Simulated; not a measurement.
# Ti4H2O6, PBE +U: a self-consistent calculation at fixed positions

Program: an electronic-structure code (development build), plane waves with its own PAW datasets. The cell is a known structure type with other elements put in, at an estimated volume. It was generated, and needn't be a real material.

## Input

Lengths are in Å, energies in eV and positions fractional. Keys for the starting density, mixing and convergence are left out.

```yaml
crystal:
  lattice:
    - [2.5313553, 4.38443503, 0.0]
    - [-5.06271059, 8.76887005, 0.0]
    - [0.0, 0.0, 3.40431846]
  atoms:
    - { symbol: Ti, position: [0.3333, 0.1667, 0.5], spin: 1.0 }
    - { symbol: Ti, position: [0.3333, 0.6667, 0.5], spin: 1.0 }
    - { symbol: Ti, position: [0.6666, 0.33335, 0.5], spin: 1.0 }
    - { symbol: Ti, position: [0.6666, 0.83335, 0.5], spin: 1.0 }
    - { symbol: H, position: [0.0, 0.0, 0.0], spin: 0.0 }
    - { symbol: H, position: [0.0, 0.5, 0.0], spin: 0.0 }
    - { symbol: O, position: [0.5, 0.25, 0.0], spin: 0.0 }
    - { symbol: O, position: [0.5, 0.75, 0.0], spin: 0.0 }
    - { symbol: O, position: [0.5, 0.0, 0.0], spin: 0.0 }
    - { symbol: O, position: [0.5, 0.5, 0.0], spin: 0.0 }
    - { symbol: O, position: [0.0, 0.25, 0.0], spin: 0.0 }
    - { symbol: O, position: [0.0, 0.75, 0.0], spin: 0.0 }
kpoints:
  mp_grid: { grid: [4, 2, 5], shift: [0.0, 0.5, 0.0] }
magnetization:
  spin_polarized: true
scf:
  occupations: { method: fermi_dirac }
hamiltonian:
  pseudopotentials: { kind: paw }
  xc: pbe
  hubbard:
    projectors: all-electron-ortho-atomic
    sites: [{ species: Ti, l: d, u_eff: 2.25 }]
basis:
  ecutwfc: 420
```

## Result

- Free energy: -13426.8671 eV per cell, -1118.9056 eV per atom (its zero depends on the PAW datasets)
- Energy extrapolated to zero smearing: -13426.7893 eV per cell
- Valence electrons: 86
- k-points at the start of the run: 20 (the crystal's symmetry wasn't imposed)
- Spin: collinear
- Total spin moment of the cell: about 2.2 μB

Electrons near each atom are the smooth valence density's integral over a sphere (radii in Å: Ti 1.40, H 0.66, O 0.95). The spheres may overlap, only waves up to 11 Å⁻¹ are summed, and the values aren't ionic charges. The spin moments are the program's own, from other spheres that don't overlap.

| Atom | Electrons | Spin moment, μB |
|---|---|---|
| Ti 1 | 10.68 | 0.78 |
| Ti 2 | 10.67 | 0.77 |
| Ti 3 | 10.68 | 0.78 |
| Ti 4 | 10.67 | 0.77 |
| H 5 | 0.45 | -0.61 |
| H 6 | 0.45 | -0.61 |
| O 7 | 5.59 | -0.14 |
| O 8 | 5.59 | -0.11 |
| O 9 | 5.59 | -0.13 |
| O 10 | 5.59 | -0.13 |
| O 11 | 5.59 | -0.14 |
| O 12 | 5.59 | -0.11 |

Long-wave Fourier components of the smooth valence density, as its integral over the cell times exp(-iG·r), in electrons:

| h k l | d, Å | Re | Im |
|---|---|---|---|
| 1 0 0 | 4.384 | -27.0 | -0.01 |
| 0 2 0 | 4.384 | -27.0 | 0.01 |
| 1 2 0 | 4.384 | -27.0 | 0.00 |
| 0 0 1 | 3.404 | -0.53 | 0.00 |
| 1 -1 0 | 3.314 | 0.00 | -0.06 |
| 1 3 0 | 3.314 | 0.00 | 0.06 |
| 0 3 0 | 2.923 | 0.00 | -0.03 |
| 1 0 1 | 2.689 | 6.02 | 0.00 |
| 1 0 -1 | 2.689 | 6.02 | 0.00 |
| 0 2 1 | 2.689 | 6.02 | 0.00 |
| 0 2 -1 | 2.689 | 6.02 | 0.00 |
| 1 2 1 | 2.689 | 6.02 | 0.00 |
| 1 2 -1 | 2.689 | 6.02 | 0.00 |
| 1 -2 0 | 2.531 | 18.0 | 0.02 |

This state isn't known to be the ground state.
